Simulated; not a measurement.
# S2Ag2Cu2, a composed functional: a self-consistent calculation at fixed positions

Program: an electronic-structure code (development build), plane waves with its own PAW datasets. The cell is strained, with displaced atoms. It was generated, and needn't be a real material.

## Input

Lengths are in Å, energies in eV and positions fractional. Keys for the starting density, mixing and convergence are left out.

```yaml
crystal:
  lattice:
    - [1.990064, 3.190938, 0.003194]
    - [2.017153, -3.207452, 0.002463]
    - [-0.011133, -0.000877, -7.785745]
  atoms:
    - { symbol: S, position: [0.793032, 0.261196, 0.747469], spin: 0.0 }
    - { symbol: S, position: [0.246168, 0.787491, 0.257574], spin: 0.0 }
    - { symbol: Ag, position: [0.945337, 0.962076, 0.975689], spin: 0.0 }
    - { symbol: Ag, position: [0.000375, 0.98199, 0.493474], spin: 0.0 }
    - { symbol: Cu, position: [0.45068, 0.552757, 0.76888], spin: 1.0 }
    - { symbol: Cu, position: [0.463165, 0.394972, 0.254626], spin: 1.0 }
kpoints:
  mp_grid: { grid: [3, 3, 1], shift: [0, 0, 0] }
magnetization:
  spin_polarized: true
scf:
  occupations: { method: gaussian, width: 0.1368 }
hamiltonian:
  pseudopotentials: { kind: paw }
  xc:
    exchange: pbe
    correlation: pbe
    exx: [{ coeff: 0.2, omega: 0.983 }, { coeff: 0.093 }]
basis:
  ecutwfc: 420
```

## Result

The hybrid ran on the mesh above. Its free energy and density were then corrected to a 5×5×3 mesh, by adding the change that a PBE run showed between the two meshes.

- Free energy: -30238.8717 eV per cell, -5039.8120 eV per atom (its zero depends on the PAW datasets)
- Valence electrons: 88
- k-points at the start of the run: 5
- Spin: collinear, with every site's spin moment under 0.01 μB

Electrons near each atom are the smooth valence density's integral over a sphere (radii in Å: S 1.32, Ag 1.40, Cu 1.40). The spheres may overlap, only waves up to 11 Å⁻¹ are summed, and the values aren't ionic charges.

| Atom | Electrons |
|---|---|
| S 1 | 5.77 |
| S 2 | 5.86 |
| Ag 3 | 18.15 |
| Ag 4 | 18.14 |
| Cu 5 | 19.09 |
| Cu 6 | 19.18 |

Long-wave Fourier components of the smooth valence density, as the integral over the cell of the density times exp(-iG·r), in electrons:

| h k l | d, Å | Re | Im |
|---|---|---|---|
| 0 0 1 | 7.786 | 1.09 | 1.84 |
| 0 0 2 | 3.893 | -10.4 | 10.6 |
| 0 1 0 | 3.409 | 0.84 | 0.27 |
| 1 0 0 | 3.383 | -2.06 | -3.75 |
| 1 -1 0 | 3.199 | 46.2 | 2.45 |
| 0 1 -1 | 3.125 | 7.00 | 4.02 |
| 0 1 1 | 3.120 | -10.6 | 0.62 |
| 1 0 -1 | 3.106 | 2.88 | 1.64 |
| 1 0 1 | 3.100 | -7.19 | 6.39 |
| 1 -1 -1 | 2.959 | 17.0 | 4.26 |
| 1 -1 1 | 2.959 | -15.0 | 3.73 |
| 0 0 3 | 2.595 | -4.29 | 4.40 |
| 0 1 -2 | 2.567 | 45.8 | 7.20 |
| 0 1 2 | 2.562 | 42.4 | 8.38 |

This state isn't known to be the ground state.
